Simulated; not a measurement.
# Cs3O8P2, r2SCAN: a self-consistent calculation at fixed positions

Program: an electronic-structure code (development build), plane waves with its own PAW datasets. The cell is a known structure type with other elements put in, then strained and with its atoms displaced. It was generated, and needn't be a real material.

## Input

Lengths are in Å, energies in eV and positions fractional. Keys for the starting density, mixing and convergence are left out.

```yaml
crystal:
  lattice:
    - [2.17888, -5.318781, -0.034445]
    - [2.172028, -2.289418, -4.892764]
    - [6.021482, 5.294076, 0.029915]
  atoms:
    - { symbol: Cs, position: [0.415951, 0.787204, 0.621447] }
    - { symbol: Cs, position: [0.58194, 0.209501, 0.376969] }
    - { symbol: O, position: [0.669862, 0.661167, 0.011847] }
    - { symbol: O, position: [0.327549, 0.331245, 0.995218] }
    - { symbol: Cs, position: [0.018533, 0.991502, 0.004979] }
    - { symbol: O, position: [0.999733, 0.266937, 0.295771] }
    - { symbol: O, position: [0.022692, 0.711219, 0.324206] }
    - { symbol: O, position: [0.579443, 0.701436, 0.311392] }
    - { symbol: O, position: [0.966068, 0.753032, 0.675011] }
    - { symbol: O, position: [0.439578, 0.29626, 0.686118] }
    - { symbol: O, position: [0.980764, 0.288784, 0.674072] }
    - { symbol: P, position: [0.81905, 0.573775, 0.237119] }
    - { symbol: P, position: [0.185067, 0.429985, 0.763153] }
kpoints:
  mp_grid: { grid: [4, 4, 3], shift: [0.5, 0.0, 0.0] }
magnetization:
  spin_polarized: false
scf:
  occupations: { method: fermi_dirac, width: 0.0185 }
  lower_state_search: "off"
hamiltonian:
  pseudopotentials: { kind: paw }
  xc: r2scan
basis:
  ecutwfc: 500
```

## Result

- Free energy: -23125.1869 eV per cell, -1778.8605 eV per atom (its zero depends on the PAW datasets)
- Energy extrapolated to zero smearing: -23125.1724 eV per cell
- Valence electrons: 85
- k-points at the start of the run: 24
- Spin: not polarised

Electrons near each atom are the smooth valence density's integral over a sphere (radii in Å: Cs 1.40, O 0.95, P 1.39). The spheres may overlap, only waves up to 11 Å⁻¹ are summed, and the values aren't ionic charges.

| Atom | Electrons |
|---|---|
| Cs 1 | 6.75 |
| Cs 2 | 6.75 |
| O 3 | 5.63 |
| O 4 | 5.58 |
| Cs 5 | 6.71 |
| O 6 | 5.87 |
| O 7 | 5.60 |
| O 8 | 5.84 |
| O 9 | 5.74 |
| O 10 | 5.74 |
| O 11 | 5.57 |
| P 12 | 8.78 |
| P 13 | 7.54 |

Long-wave Fourier components of the smooth valence density, as its integral over the cell times exp(-iG·r), in electrons:

| h k l | d, Å | Re | Im |
|---|---|---|---|
| 0 0 1 | 7.382 | -5.00 | -1.01 |
| 1 1 0 | 4.932 | -5.73 | -0.37 |
| 0 1 0 | 4.877 | -8.76 | 0.27 |
| 1 0 -1 | 4.800 | -9.11 | -0.53 |
| 0 1 1 | 4.573 | 4.61 | -0.10 |
| 1 0 0 | 4.552 | 4.70 | 0.87 |
| 1 1 -1 | 4.525 | 6.23 | -1.60 |
| 1 1 1 | 3.777 | -8.26 | -1.13 |
| 0 1 -1 | 3.702 | -5.03 | -1.29 |
| 0 0 2 | 3.691 | -9.88 | -2.16 |
| 1 0 -2 | 3.645 | -5.19 | -0.49 |
| 1 0 1 | 3.337 | 7.42 | -1.65 |
| 0 1 2 | 3.328 | 6.54 | 0.82 |
| 1 1 -2 | 3.275 | 6.58 | 0.68 |

This state isn't known to be the ground state.
